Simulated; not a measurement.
# Ce2N2, LDA +U: a self-consistent calculation at fixed positions

Program: an electronic-structure code (development build), plane waves with its own PAW datasets. The cell is a known structure type with other elements put in, at an estimated volume. It was generated, and needn't be a real material.

## Input

Lengths are in Å, energies in eV and positions fractional. Keys for the starting density, mixing and convergence are left out.

```yaml
crystal:
  lattice:
    - [2.54264204, 2.54264204, 0.0]
    - [-2.54264204, 2.54264204, 0.0]
    - [0.0, 0.0, 5.08528408]
  atoms:
    - { symbol: Ce, position: [0.0, 0.0, 0.0], spin: -0.18 }
    - { symbol: Ce, position: [0.5, 0.5, 0.5], spin: -0.18 }
    - { symbol: "N", position: [0.0, 0.0, 0.5] }
    - { symbol: "N", position: [0.5, 0.5, 0.0] }
kpoints:
  mp_grid: { grid: [5, 5, 4], shift: [0.5, 0.5, 0.0] }
magnetization:
  spin_polarized: true
scf:
  occupations: { method: gaussian, width: 0.0135 }
  lower_state_search: "off"
hamiltonian:
  pseudopotentials: { kind: paw }
  xc: lda
  hubbard:
    projectors: all-electron-ortho-atomic
    sites: [{ species: Ce, l: f, u_eff: 2.42 }]
basis:
  ecutwfc: 420
```

## Result

- Free energy: -13547.1550 eV per cell, -3386.7887 eV per atom (its zero depends on the PAW datasets)
- Valence electrons: 34
- Spin: collinear
- Total spin moment of the cell: about -1.4 μB

Electrons near each atom are the smooth valence density's integral over a sphere (radii in Å: Ce 1.40, N 1.02). The spheres may overlap, only waves up to 11 Å⁻¹ are summed, and the values aren't ionic charges. The spin moments are the program's own, from other spheres that don't overlap.

| Atom | Electrons | Spin moment, μB |
|---|---|---|
| Ce 1 | 9.41 | -0.62 |
| Ce 2 | 9.41 | -0.62 |
| N 3 | 4.77 | 0.02 |
| N 4 | 4.77 | 0.02 |

Long-wave Fourier components of the smooth valence density, as its integral over the cell times exp(-iG·r), in electrons:

| h k l | d, Å | Re | Im |
|---|---|---|---|
| 0 1 1 | 2.936 | 1.96 | 0.00 |
| 0 1 -1 | 2.936 | 1.96 | 0.00 |
| 1 0 1 | 2.936 | 1.96 | 0.00 |
| 1 0 -1 | 2.936 | 1.96 | 0.00 |
| 0 0 2 | 2.543 | 12.5 | 0.00 |
| 1 1 0 | 2.543 | 12.5 | 0.00 |
| 1 -1 0 | 2.543 | 12.5 | 0.00 |
| 0 2 0 | 1.798 | 4.77 | 0.00 |
| 1 1 2 | 1.798 | 4.77 | 0.00 |
| 1 1 -2 | 1.798 | 4.77 | 0.00 |
| 1 -1 2 | 1.798 | 4.77 | 0.00 |
| 1 -1 -2 | 1.798 | 4.77 | 0.00 |
| 2 0 0 | 1.798 | 4.77 | 0.00 |
| 0 1 3 | 1.533 | -2.25 | 0.00 |

This state isn't known to be the ground state. An open f shell has many self-consistent states, and a run often ends in a higher one.
